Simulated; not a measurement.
# Pd2Cu2Se10K2, PBE: a self-consistent calculation at fixed positions

Program: an electronic-structure code (development build), plane waves with its own PAW datasets. The cell is disordered. It was generated, and needn't be a real material.

## Input

Lengths are in Å, energies in eV and positions fractional. Keys for the starting density, mixing and convergence are left out.

```yaml
crystal:
  lattice:
    - [7.701052, -1.194004, -0.40245]
    - [1.029557, 8.596333, 0.521852]
    - [-0.376062, -0.44088, 5.966744]
  atoms:
    - { symbol: Pd, position: [0.009134, 0.731983, 0.535233] }
    - { symbol: Pd, position: [0.372644, 0.052395, 0.888699] }
    - { symbol: Cu, position: [0.677819, 0.905413, 0.107039] }
    - { symbol: Cu, position: [0.855798, 0.032984, 0.536247] }
    - { symbol: Se, position: [0.028169, 0.309596, 0.442934] }
    - { symbol: Se, position: [0.555181, 0.616415, 0.222443] }
    - { symbol: Se, position: [0.511693, 0.097258, 0.39626] }
    - { symbol: Se, position: [0.025781, 0.963667, 0.958621] }
    - { symbol: Se, position: [0.09539, 0.484011, 0.822785] }
    - { symbol: Se, position: [0.913763, 0.674233, 0.06635] }
    - { symbol: Se, position: [0.204448, 0.546589, 0.263655] }
    - { symbol: Se, position: [0.390369, 0.367605, 0.009849] }
    - { symbol: Se, position: [0.287933, 0.857539, 0.245857] }
    - { symbol: Se, position: [0.759012, 0.484033, 0.543752] }
    - { symbol: K, position: [0.781956, 0.262907, 0.972849] }
    - { symbol: K, position: [0.434785, 0.690276, 0.709771] }
kpoints:
  mp_grid: { grid: [3, 2, 3], shift: [0.0, 0.0, 0.0] }
magnetization:
  spin_polarized: false
scf:
  occupations: { method: fermi_dirac }
  lower_state_search: "off"
hamiltonian:
  pseudopotentials: { kind: paw }
  xc: pbe
basis:
  ecutwfc: 420
```

## Result

- Free energy: -84958.9362 eV per cell, -5309.9335 eV per atom (its zero depends on the PAW datasets)
- Energy extrapolated to zero smearing: -84958.7540 eV per cell
- Valence electrons: 252
- k-points at the start of the run: 10
- Spin: not polarised

Electrons near each atom are the smooth valence density's integral over a sphere (radii in Å: Pd 1.40, Cu 1.40, Se 1.40, K 1.40). The spheres may overlap, only waves up to 11 Å⁻¹ are summed, and the values aren't ionic charges.

| Atom | Electrons |
|---|---|
| Pd 1 | 16.99 |
| Pd 2 | 16.95 |
| Cu 3 | 18.08 |
| Cu 4 | 18.05 |
| Se 5 | 14.79 |
| Se 6 | 14.84 |
| Se 7 | 14.69 |
| Se 8 | 14.75 |
| Se 9 | 14.85 |
| Se 10 | 14.80 |
| Se 11 | 14.89 |
| Se 12 | 14.84 |
| Se 13 | 14.78 |
| Se 14 | 14.79 |
| K 15 | 7.86 |
| K 16 | 7.88 |

Long-wave Fourier components of the smooth valence density, as its integral over the cell times exp(-iG·r), in electrons:

| h k l | d, Å | Re | Im |
|---|---|---|---|
| 0 1 0 | 8.665 | 1.71 | 23.4 |
| 1 0 0 | 7.757 | 18.1 | -0.77 |
| 0 0 1 | 5.962 | 9.17 | -27.2 |
| 1 -1 0 | 5.897 | -14.3 | 2.54 |
| 1 1 0 | 5.668 | -16.5 | 23.8 |
| 1 0 -1 | 4.981 | -22.5 | -41.9 |
| 0 1 -1 | 4.968 | -12.9 | 6.89 |
| 0 1 1 | 4.856 | 28.6 | 9.57 |
| 1 0 1 | 4.508 | -22.9 | 3.80 |
| 0 2 0 | 4.332 | 40.1 | -4.32 |
| 1 -1 -1 | 4.328 | 8.17 | -9.41 |
| 1 1 -1 | 4.309 | -16.7 | 11.1 |
| 1 -1 1 | 4.069 | 36.2 | -6.17 |
| 1 1 1 | 3.933 | -12.0 | 12.8 |

This state isn't known to be the ground state.
